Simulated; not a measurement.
# Cu6Ca9Zn6P12, PBE: a self-consistent calculation at fixed positions

Program: an electronic-structure code (development build), plane waves with its own PAW datasets. The cell is a slab in vacuum. It was generated, and needn't be a real material.

## Input

Lengths are in Å, energies in eV and positions fractional. Keys for the starting density, mixing and convergence are left out.

```yaml
crystal:
  lattice:
    - [14.657263, 0.0, 0.0]
    - [-0.01877, -4.036031, 0.0]
    - [0.0, 0.0, 26.478901]
  atoms:
    - { symbol: Cu, position: [0.128808, 0.716152, 0.33125051] }
    - { symbol: Cu, position: [0.128521, 0.318196, 0.45403232] }
    - { symbol: Cu, position: [0.118871, 0.716522, 0.59739521] }
    - { symbol: Cu, position: [0.864034, 0.790554, 0.41492775] }
    - { symbol: Cu, position: [0.856928, 0.30885, 0.54097862] }
    - { symbol: Cu, position: [0.854327, 0.80878, 0.6789897] }
    - { symbol: Ca, position: [0.985284, 0.263468, 0.36123696] }
    - { symbol: Ca, position: [0.011832, 0.786206, 0.50941361] }
    - { symbol: Ca, position: [0.994593, 0.242499, 0.63643296] }
    - { symbol: Zn, position: [0.568267, 0.776121, 0.3210103] }
    - { symbol: Zn, position: [0.555217, 0.24861, 0.44766257] }
    - { symbol: Zn, position: [0.55718, 0.853324, 0.59598935] }
    - { symbol: Zn, position: [0.435744, 0.748377, 0.41711551] }
    - { symbol: Zn, position: [0.438871, 0.272287, 0.54800531] }
    - { symbol: Zn, position: [0.437042, 0.790514, 0.67761855] }
    - { symbol: P, position: [0.873775, 0.722612, 0.33237867] }
    - { symbol: P, position: [0.857628, 0.2525, 0.4547691] }
    - { symbol: P, position: [0.867854, 0.794084, 0.59370961] }
    - { symbol: P, position: [0.137673, 0.766247, 0.41981268] }
    - { symbol: P, position: [0.131238, 0.260995, 0.54388579] }
    - { symbol: P, position: [0.111032, 0.834246, 0.67590375] }
    - { symbol: Ca, position: [0.268291, 0.257729, 0.37783737] }
    - { symbol: Ca, position: [0.27062, 0.744215, 0.50449918] }
    - { symbol: Ca, position: [0.259296, 0.31554, 0.63194116] }
    - { symbol: Ca, position: [0.704339, 0.238954, 0.36638223] }
    - { symbol: Ca, position: [0.733961, 0.827829, 0.49124419] }
    - { symbol: Ca, position: [0.735795, 0.310285, 0.62852284] }
    - { symbol: P, position: [0.38844, 0.743806, 0.32772979] }
    - { symbol: P, position: [0.382152, 0.293716, 0.46050448] }
    - { symbol: P, position: [0.39205, 0.780853, 0.59065837] }
    - { symbol: P, position: [0.611029, 0.749084, 0.41229827] }
    - { symbol: P, position: [0.618534, 0.237497, 0.53976107] }
    - { symbol: P, position: [0.606509, 0.767966, 0.6709737] }
kpoints:
  mp_grid: { grid: [2, 5, 1], shift: [0.5, 0.5, 0.0] }
magnetization:
  spin_polarized: false
scf:
  occupations: { method: methfessel_paxton, width: 0.0906 }
  lower_state_search: "off"
hamiltonian:
  pseudopotentials: { kind: paw }
  xc: pbe
efield:
  axis: 3
  dipole_correction: true
  amplitude: 0.145
basis:
  ecutwfc: 420
```

## Result

- Free energy: -85095.5435 eV per cell, -2578.6528 eV per atom (its zero depends on the PAW datasets)
- Energy extrapolated to zero smearing: -85095.5385 eV per cell
- Valence electrons: 336
- k-points at the start of the run: 5
- Spin: not polarised

Electrons near each atom are the smooth valence density's integral over a sphere (radii in Å: Cu 1.40, Ca 1.40, Zn 1.40, P 1.39). The spheres may overlap, only waves up to 11 Å⁻¹ are summed, and the values aren't ionic charges.

| Atom | Electrons |
|---|---|
| Cu 1 | 18.25 |
| Cu 2 | 18.97 |
| Cu 3 | 18.88 |
| Cu 4 | 18.95 |
| Cu 5 | 18.65 |
| Cu 6 | 18.30 |
| Ca 7 | 8.54 |
| Ca 8 | 8.52 |
| Ca 9 | 8.57 |
| Zn 10 | 11.02 |
| Zn 11 | 11.38 |
| Zn 12 | 11.61 |
| Zn 13 | 11.39 |
| Zn 14 | 11.35 |
| Zn 15 | 11.05 |
| P 16 | 4.45 |
| P 17 | 4.78 |
| P 18 | 4.63 |
| P 19 | 4.90 |
| P 20 | 4.64 |
| P 21 | 4.49 |
| Ca 22 | 8.49 |
| Ca 23 | 8.52 |
| Ca 24 | 8.40 |
| Ca 25 | 8.47 |
| Ca 26 | 8.62 |
| Ca 27 | 8.48 |
| P 28 | 4.20 |
| P 29 | 4.70 |
| P 30 | 4.66 |
| P 31 | 4.75 |
| P 32 | 4.52 |
| P 33 | 4.46 |

Long-wave Fourier components of the smooth valence density, as its integral over the cell times exp(-iG·r), in electrons:

| h k l | d, Å | Re | Im |
|---|---|---|---|
| 0 0 1 | 26.479 | -254 | 2.54 |
| 1 0 0 | 14.657 | 28.9 | 3.91 |
| 0 0 2 | 13.239 | 78.3 | -0.08 |
| 1 0 1 | 12.824 | -32.3 | 0.44 |
| 1 0 -1 | 12.824 | -12.5 | -3.82 |
| 1 0 2 | 9.825 | 14.3 | -3.66 |
| 1 0 -2 | 9.825 | 0.67 | 0.09 |
| 0 0 3 | 8.826 | 50.8 | -5.82 |
| 1 0 3 | 7.561 | 11.8 | 1.90 |
| 1 0 -3 | 7.561 | -0.48 | 0.76 |
| 2 0 0 | 7.329 | 14.6 | -2.33 |
| 2 0 1 | 7.063 | -31.5 | 0.90 |
| 2 0 -1 | 7.063 | 13.8 | 1.37 |
| 0 0 4 | 6.620 | -63.6 | 9.37 |

This state isn't known to be the ground state.
